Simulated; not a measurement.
# OCH4, r2SCAN: a self-consistent calculation at fixed positions

Program: an electronic-structure code (development build), plane waves with its own PAW datasets. The system is an isolated atom, molecule or cluster in a periodic box.

## Input

Lengths are in Å, energies in eV and positions fractional. Keys for the starting density, mixing and convergence are left out.

```yaml
crystal:
  lattice:
    - [9.160097, 0.0, 0.0]
    - [0.0, 9.033428, 0.0]
    - [0.0, 0.0, 9.629863]
  atoms:
    - { symbol: O, position: [0.397170329, 0.481694215, 0.48269325] }
    - { symbol: C, position: [0.542344368, 0.497455418, 0.509830289] }
    - { symbol: H, position: [0.402123162, 0.468434522, 0.377795461] }
    - { symbol: H, position: [0.602829671, 0.402739521, 0.482188843] }
    - { symbol: H, position: [0.561686876, 0.518864544, 0.622204539] }
    - { symbol: H, position: [0.585228138, 0.597260479, 0.463876104] }
kpoints:
  mp_grid: { grid: [1, 1, 1], shift: [0.0, 0.0, 0.0] }
magnetization:
  spin_polarized: false
scf:
  occupations: { method: fermi_dirac, width: 0.0249 }
  lower_state_search: "off"
hamiltonian:
  pseudopotentials: { kind: paw }
  xc: r2scan
basis:
  ecutwfc: 500
```

## Result

- Free energy: -883.5854 eV per cell, -147.2642 eV per atom (its zero depends on the PAW datasets)
- Energy extrapolated to zero smearing: -883.5854 eV per cell
- Valence electrons: 14
- k-points at the start of the run: 1
- Spin: not polarised

Electrons near each atom are the smooth valence density's integral over a sphere (radii in Å: O 0.95, C 1.06, H 0.66). The spheres may overlap, only waves up to 11 Å⁻¹ are summed, and the values aren't ionic charges.

| Atom | Electrons |
|---|---|
| O 1 | 6.00 |
| C 2 | 4.97 |
| H 3 | 0.94 |
| H 4 | 0.94 |
| H 5 | 0.86 |
| H 6 | 0.91 |

Long-wave Fourier components of the smooth valence density, as its integral over the cell times exp(-iG·r), in electrons:

| h k l | d, Å | Re | Im |
|---|---|---|---|
| 0 0 1 | 9.630 | -12.9 | -0.58 |
| 1 0 0 | 9.160 | -11.4 | -1.75 |
| 0 1 0 | 9.033 | -12.9 | -0.79 |
| 1 0 1 | 6.637 | 9.76 | 2.06 |
| 1 0 -1 | 6.637 | 11.3 | 1.34 |
| 0 1 1 | 6.588 | 11.8 | 1.27 |
| 0 1 -1 | 6.588 | 12.1 | 0.25 |
| 1 1 0 | 6.432 | 10.1 | 2.39 |
| 1 -1 0 | 6.432 | 11.0 | 1.25 |
| 1 1 1 | 5.349 | -8.45 | -2.54 |
| 1 1 -1 | 5.349 | -10.2 | -2.11 |
| 1 -1 1 | 5.349 | -9.53 | -1.60 |
| 1 -1 -1 | 5.349 | -10.8 | -0.82 |
| 0 0 2 | 4.815 | 10.3 | 1.15 |

This state isn't known to be the ground state.
